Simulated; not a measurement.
# Ga3GeSr2, r2SCAN: a self-consistent calculation at fixed positions

Program: an electronic-structure code (development build), plane waves with its own PAW datasets. The cell is a crystal's, with a point defect. It was generated, and needn't be a real material.

## Input

Lengths are in Å, energies in eV and positions fractional. Keys for the starting density, mixing and convergence are left out.

```yaml
crystal:
  lattice:
    - [4.23966, 0.030794, 0.088381]
    - [-2.093162, 3.63737, -0.034554]
    - [0.169784, 0.021375, 8.142067]
  atoms:
    - { symbol: Ga, position: [0.365524, 0.728213, 0.248876] }
    - { symbol: Ga, position: [0.338372, 0.672761, 0.750204] }
    - { symbol: Ge, position: [0.61003, 0.287497, 0.25291] }
    - { symbol: Ga, position: [0.638302, 0.305097, 0.730195] }
    - { symbol: Sr, position: [0.016958, 0.984049, 0.013573] }
    - { symbol: Sr, position: [0.00814, 0.971425, 0.495182] }
kpoints:
  mp_grid: { grid: [5, 5, 3], shift: [0.5, 0.0, 0.5] }
magnetization:
  spin_polarized: false
scf:
  occupations: { method: fermi_dirac }
  lower_state_search: "off"
hamiltonian:
  pseudopotentials: { kind: paw }
  xc: r2scan
basis:
  ecutwfc: 500
```

## Result

- Free energy: -22785.0559 eV per cell, -3797.5093 eV per atom (its zero depends on the PAW datasets)
- Energy extrapolated to zero smearing: -22785.0052 eV per cell
- Valence electrons: 73
- k-points at the start of the run: 38
- Spin: not polarised

Electrons near each atom are the smooth valence density's integral over a sphere (radii in Å: Ga 1.40, Ge 1.40, Sr 1.40). The spheres may overlap, only waves up to 11 Å⁻¹ are summed, and the values aren't ionic charges.

| Atom | Electrons |
|---|---|
| Ga 1 | 12.56 |
| Ga 2 | 12.33 |
| Ge 3 | 13.46 |
| Ga 4 | 12.33 |
| Sr 5 | 8.17 |
| Sr 6 | 8.22 |

Long-wave Fourier components of the smooth valence density, as its integral over the cell times exp(-iG·r), in electrons:

| h k l | d, Å | Re | Im |
|---|---|---|---|
| 0 0 1 | 8.137 | -1.70 | -1.96 |
| 0 0 2 | 4.068 | -29.9 | -3.01 |
| 1 0 0 | 3.688 | -15.5 | -2.44 |
| 0 1 0 | 3.652 | -0.72 | 0.49 |
| 1 -1 0 | 3.642 | -10.3 | -4.56 |
| 1 0 1 | 3.409 | 1.05 | 1.10 |
| 1 -1 1 | 3.366 | -1.52 | 1.99 |
| 0 1 1 | 3.338 | 0.49 | -3.68 |
| 0 1 -1 | 3.326 | 0.44 | 5.67 |
| 1 0 -1 | 3.311 | 0.60 | -3.88 |
| 1 -1 -1 | 3.284 | 2.74 | 0.85 |
| 1 0 2 | 2.787 | 32.6 | 1.68 |
| 1 -1 2 | 2.760 | 24.8 | 0.30 |
| 0 1 2 | 2.724 | 16.6 | 1.96 |

This state isn't known to be the ground state.
